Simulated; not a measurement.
# Ba2Hg2Ge2Se8, r2SCAN: a self-consistent calculation at fixed positions

Program: an electronic-structure code (development build), plane waves with its own PAW datasets. The cell is strained, with displaced atoms. It was generated, and needn't be a real material.

## Input

Lengths are in Å, energies in eV and positions fractional. Keys for the starting density, mixing and convergence are left out.

```yaml
crystal:
  lattice:
    - [-11.050699, 0.038702, -0.143063]
    - [0.061454, -5.554762, 3.349027]
    - [0.023516, 5.575983, 3.384052]
  atoms:
    - { symbol: Ba, position: [0.007495, 0.987253, 0.983337] }
    - { symbol: Ba, position: [0.490099, 0.004463, 0.009171] }
    - { symbol: Hg, position: [0.765745, 0.596953, 0.25522] }
    - { symbol: Hg, position: [0.24403, 0.268123, 0.579534] }
    - { symbol: Ge, position: [0.745292, 0.275736, 0.688747] }
    - { symbol: Ge, position: [0.246689, 0.700733, 0.265847] }
    - { symbol: Se, position: [0.420582, 0.886786, 0.441099] }
    - { symbol: Se, position: [0.580332, 0.47164, 0.916229] }
    - { symbol: Se, position: [0.076148, 0.918099, 0.445579] }
    - { symbol: Se, position: [0.89995, 0.448792, 0.909969] }
    - { symbol: Se, position: [0.73976, 0.867217, 0.663269] }
    - { symbol: Se, position: [0.25301, 0.71712, 0.90051] }
    - { symbol: Se, position: [0.747842, 0.204577, 0.319722] }
    - { symbol: Se, position: [0.260037, 0.319301, 0.201155] }
kpoints:
  mp_grid: { grid: [2, 3, 3], shift: [0.0, 0.0, 0.0] }
magnetization:
  spin_polarized: false
scf:
  occupations: { method: cold, width: 0.0188 }
  lower_state_search: "off"
hamiltonian:
  pseudopotentials: { kind: paw }
  xc: r2scan
basis:
  ecutwfc: 500
```

## Result

- Free energy: -92027.5818 eV per cell, -6573.3987 eV per atom (its zero depends on the PAW datasets)
- Energy extrapolated to zero smearing: -92027.5818 eV per cell
- Valence electrons: 216
- k-points at the start of the run: 10
- Spin: not polarised

Electrons near each atom are the smooth valence density's integral over a sphere (radii in Å: Ba 1.40, Hg 1.40, Ge 1.40, Se 1.40). The spheres may overlap, only waves up to 11 Å⁻¹ are summed, and the values aren't ionic charges.

| Atom | Electrons |
|---|---|
| Ba 1 | 7.31 |
| Ba 2 | 7.33 |
| Hg 3 | 18.66 |
| Hg 4 | 18.52 |
| Ge 5 | 13.37 |
| Ge 6 | 13.24 |
| Se 7 | 15.11 |
| Se 8 | 15.07 |
| Se 9 | 15.07 |
| Se 10 | 15.32 |
| Se 11 | 15.09 |
| Se 12 | 15.10 |
| Se 13 | 15.18 |
| Se 14 | 15.16 |

Long-wave Fourier components of the smooth valence density, as its integral over the cell times exp(-iG·r), in electrons:

| h k l | d, Å | Re | Im |
|---|---|---|---|
| 1 0 0 | 11.048 | -0.94 | 1.06 |
| 0 0 1 | 5.776 | -7.48 | -10.6 |
| 0 1 0 | 5.744 | -7.52 | -0.09 |
| 0 1 -1 | 5.565 | -47.1 | 3.31 |
| 2 0 0 | 5.524 | -73.1 | 2.97 |
| 1 0 -1 | 5.158 | 13.1 | 7.12 |
| 1 -1 0 | 5.150 | -11.1 | -12.2 |
| 1 0 1 | 5.081 | -16.5 | 5.87 |
| 1 1 0 | 5.044 | 13.4 | -15.3 |
| 1 -1 1 | 4.984 | -20.3 | -6.00 |
| 1 1 -1 | 4.956 | 15.8 | -5.63 |
| 2 -1 0 | 4.033 | 27.4 | -20.4 |
| 2 0 -1 | 4.029 | 17.5 | -10.7 |
| 2 0 1 | 3.956 | 27.9 | 18.3 |

This state isn't known to be the ground state.
